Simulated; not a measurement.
# K2Sn2As2, a composed functional: a self-consistent calculation at fixed positions

Program: an electronic-structure code (development build), plane waves with its own PAW datasets. The cell is a known structure type with other elements put in, at an estimated volume, with no exact symmetry. It was generated, and needn't be a real material.

## Input

Lengths are in Å, energies in eV and positions fractional. Keys for the starting density, mixing and convergence are left out.

```yaml
crystal:
  lattice:
    - [4.08360153, 0.01272438, -0.02502046]
    - [-2.03078118, 3.56773588, -0.00580926]
    - [-0.07817324, -0.06608983, 12.82836429]
  atoms:
    - { symbol: K, position: [0.338191, 0.655328, 0.022152] }
    - { symbol: K, position: [0.64369, 0.290602, 0.511483] }
    - { symbol: Sn, position: [0.015486, 0.036959, 0.290265] }
    - { symbol: Sn, position: [0.955161, 0.97907, 0.777221] }
    - { symbol: As, position: [0.338495, 0.62237, 0.661202] }
    - { symbol: As, position: [0.706252, 0.355768, 0.184931] }
kpoints:
  mp_grid: { grid: [5, 5, 2], shift: [0.0, 0.0, 0.0] }
magnetization:
  spin_polarized: false
scf:
  occupations: { method: cold, width: 0.2433 }
  lower_state_search: "off"
hamiltonian:
  pseudopotentials: { kind: paw }
  xc: { exchange: { pbe: 0.18, rpbe: 0.82 }, correlation: pbe }
basis:
  ecutwfc: 420
```

## Result

- Free energy: -24868.7296 eV per cell, -4144.7883 eV per atom (its zero depends on the PAW datasets)
- Energy extrapolated to zero smearing: -24868.7306 eV per cell
- Valence electrons: 76
- k-points at the start of the run: 26
- Spin: not polarised

Electrons near each atom are the smooth valence density's integral over a sphere (radii in Å: K 1.40, Sn 1.40, As 1.40). The spheres may overlap, only waves up to 11 Å⁻¹ are summed, and the values aren't ionic charges.

| Atom | Electrons |
|---|---|
| K 1 | 7.87 |
| K 2 | 7.90 |
| Sn 3 | 12.23 |
| Sn 4 | 12.16 |
| As 5 | 14.07 |
| As 6 | 14.11 |

Long-wave Fourier components of the smooth valence density, as the integral over the cell of the density times exp(-iG·r), in electrons:

| h k l | d, Å | Re | Im |
|---|---|---|---|
| 0 0 1 | 12.827 | -3.10 | -1.34 |
| 0 0 2 | 6.414 | -22.6 | -15.4 |
| 0 0 3 | 4.276 | 2.24 | 2.58 |
| 0 1 0 | 3.574 | -1.34 | -2.78 |
| 1 0 0 | 3.555 | 2.68 | 2.53 |
| 1 -1 0 | 3.536 | 3.61 | 5.11 |
| 0 1 -1 | 3.452 | 15.8 | 3.17 |
| 1 0 -1 | 3.440 | -11.7 | 2.86 |
| 0 1 1 | 3.434 | -17.5 | 3.48 |
| 1 -1 -1 | 3.414 | 15.4 | -3.91 |
| 1 0 1 | 3.412 | 14.9 | -1.49 |
| 1 -1 1 | 3.404 | -17.3 | 4.44 |
| 0 0 4 | 3.207 | 13.4 | 1.67 |
| 0 1 -2 | 3.136 | -13.1 | -17.1 |

This state isn't known to be the ground state.
